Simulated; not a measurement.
# FeNiLi2S4, r2SCAN +U: a self-consistent calculation at fixed positions

Program: an electronic-structure code (development build), plane waves with its own PAW datasets. The cell is a known structure type with other elements put in, at an estimated volume. It was generated, and needn't be a real material.

## Input

Lengths are in Å, energies in eV and positions fractional. Keys for the starting density, mixing and convergence are left out.

```yaml
crystal:
  lattice:
    - [4.21200065, 4.27507557, 0.0]
    - [4.21200065, -4.27507557, 0.0]
    - [4.21844384, 0.0, -4.24355626]
  atoms:
    - { symbol: Fe, position: [0.0054, 0.9946, 0.5] }
    - { symbol: Ni, position: [0.25505, 0.74495, 0.0] }
    - { symbol: Li, position: [0.7966, 0.2034, 0.0] }
    - { symbol: Li, position: [0.5373, 0.4627, 0.5] }
    - { symbol: S, position: [0.6156, 0.8502, 0.9741] }
    - { symbol: S, position: [0.1498, 0.3844, 0.0259] }
    - { symbol: S, position: [0.3335, 0.0803, 0.5618] }
    - { symbol: S, position: [0.9197, 0.6665, 0.4382] }
kpoints:
  mp_grid: { grid: [4, 4, 4], shift: [0.5, 0.5, 0.5] }
magnetization:
  spin_polarized: true
scf:
  occupations: { method: fermi_dirac }
hamiltonian:
  pseudopotentials: { kind: paw }
  xc: r2scan
  hubbard:
    projectors: all-electron-ortho-atomic
    sites: [{ species: Fe, l: d, u_eff: 3.94 }]
basis:
  ecutwfc: 500
```

## Result

- Free energy: -14368.8889 eV per cell, -1796.1111 eV per atom (its zero depends on the PAW datasets)
- Energy extrapolated to zero smearing: -14368.8791 eV per cell
- Valence electrons: 64
- k-points at the start of the run: 20
- Spin: collinear
- Total spin moment of the cell: about -2.0 μB

Electrons near each atom are the smooth valence density's integral over a sphere (radii in Å: Fe 1.40, Ni 1.38, Li 1.40, S 1.32). The spheres may overlap, only waves up to 11 Å⁻¹ are summed, and the values aren't ionic charges. The spin moments are the program's own, from other spheres that don't overlap.

| Atom | Electrons | Spin moment, μB |
|---|---|---|
| Fe 1 | 15.45 | -3.72 |
| Ni 2 | 18.04 | 1.38 |
| Li 3 | 2.56 | 0.01 |
| Li 4 | 2.79 | -0.01 |
| S 5 | 5.45 | 0.07 |
| S 6 | 5.45 | 0.07 |
| S 7 | 5.46 | 0.07 |
| S 8 | 5.46 | 0.07 |

Eigenvalues of the Hubbard occupation matrices (spin up; spin down):

- Fe 1 3d: 0.09 0.10 0.22 0.24 0.46; 0.98 0.99 0.99 0.99 1.00

Long-wave Fourier components of the smooth valence density, as its integral over the cell times exp(-iG·r), in electrons:

| h k l | d, Å | Re | Im |
|---|---|---|---|
| 0 1 1 | 4.902 | -12.2 | 16.1 |
| 1 0 1 | 4.902 | -12.2 | -16.1 |
| 0 1 0 | 4.897 | 12.5 | 15.9 |
| 1 0 0 | 4.897 | 12.5 | -15.9 |
| 1 -1 0 | 4.275 | -1.45 | 0.25 |
| 0 0 1 | 4.244 | 2.74 | 0.00 |
| 1 1 1 | 4.212 | 2.71 | 0.00 |
| 1 -1 1 | 3.012 | -27.2 | 13.6 |
| 1 -1 -1 | 3.012 | -27.2 | 13.6 |
| 0 2 1 | 3.000 | -28.3 | 6.69 |
| 2 0 1 | 3.000 | -28.3 | -6.69 |
| 1 1 2 | 2.992 | 18.6 | 0.00 |
| 1 1 0 | 2.987 | 18.5 | 0.00 |
| 1 -2 -1 | 2.573 | -8.71 | 10.0 |

This state isn't known to be the ground state.
